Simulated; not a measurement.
# Sr2Cu6P5, r2SCAN: a self-consistent calculation at fixed positions

Program: an electronic-structure code (development build), plane waves with its own PAW datasets. The cell is a slab in vacuum. It was generated, and needn't be a real material.

## Input

Lengths are in Å, energies in eV and positions fractional. Keys for the starting density, mixing and convergence are left out.

```yaml
crystal:
  lattice:
    - [12.930674, 0.0, 0.0]
    - [-0.717471, -4.151689, 0.0]
    - [0.0, 0.0, 20.67011289]
  atoms:
    - { symbol: Sr, position: [0.309993, 0.631686, 0.48800849] }
    - { symbol: Sr, position: [0.731666, 0.37583, 0.55016669] }
    - { symbol: Cu, position: [0.894613, 0.419629, 0.41122175] }
    - { symbol: Cu, position: [0.935509, 0.022152, 0.52633265] }
    - { symbol: Cu, position: [0.112832, 0.551676, 0.416243] }
    - { symbol: Cu, position: [0.135273, 0.160951, 0.50673273] }
    - { symbol: Cu, position: [0.526943, 0.720075, 0.55752055] }
    - { symbol: Cu, position: [0.503282, 0.277006, 0.45744582] }
    - { symbol: P, position: [0.021973, 0.527024, 0.50535087] }
    - { symbol: P, position: [0.797933, 0.939799, 0.43036711] }
    - { symbol: P, position: [0.263518, 0.186847, 0.58877825] }
    - { symbol: P, position: [0.628296, 0.819351, 0.44688602] }
    - { symbol: P, position: [0.429439, 0.258437, 0.57518083] }
kpoints:
  mp_grid: { grid: [2, 4, 1], shift: [0.0, 0.0, 0.0] }
magnetization:
  spin_polarized: false
scf:
  occupations: { method: fermi_dirac }
  lower_state_search: "off"
hamiltonian:
  pseudopotentials: { kind: paw }
  xc: r2scan
efield:
  axis: 3
  dipole_correction: true
basis:
  ecutwfc: 500
```

## Result

- Free energy: -50689.6473 eV per cell, -3899.2036 eV per atom (its zero depends on the PAW datasets)
- Energy extrapolated to zero smearing: -50689.5405 eV per cell
- Valence electrons: 159
- k-points at the start of the run: 6
- Spin: not polarised

Electrons near each atom are the smooth valence density's integral over a sphere (radii in Å: Sr 1.40, Cu 1.40, P 1.39). The spheres may overlap, only waves up to 11 Å⁻¹ are summed, and the values aren't ionic charges.

| Atom | Electrons |
|---|---|
| Sr 1 | 8.12 |
| Sr 2 | 7.96 |
| Cu 3 | 18.36 |
| Cu 4 | 18.46 |
| Cu 5 | 18.43 |
| Cu 6 | 18.62 |
| Cu 7 | 18.52 |
| Cu 8 | 18.25 |
| P 9 | 4.66 |
| P 10 | 4.55 |
| P 11 | 4.53 |
| P 12 | 4.46 |
| P 13 | 4.70 |

Long-wave Fourier components of the smooth valence density, as its integral over the cell times exp(-iG·r), in electrons:

| h k l | d, Å | Re | Im |
|---|---|---|---|
| 0 0 1 | 20.670 | -147 | -10.3 |
| 1 0 0 | 12.742 | 14.9 | -2.82 |
| 1 0 1 | 10.847 | -11.5 | -11.3 |
| 1 0 -1 | 10.847 | -14.5 | 17.9 |
| 0 0 2 | 10.335 | 115 | 16.5 |
| 1 0 2 | 8.027 | 6.76 | 18.9 |
| 1 0 -2 | 8.027 | 9.69 | -28.1 |
| 0 0 3 | 6.890 | -73.1 | -16.0 |
| 2 0 0 | 6.371 | 37.0 | -7.21 |
| 2 0 1 | 6.088 | -35.4 | 5.86 |
| 2 0 -1 | 6.088 | -34.7 | 9.21 |
| 1 0 3 | 6.061 | -3.61 | -16.4 |
| 1 0 -3 | 6.061 | -1.94 | 29.8 |
| 2 0 2 | 5.423 | 30.2 | -5.82 |

This state isn't known to be the ground state.
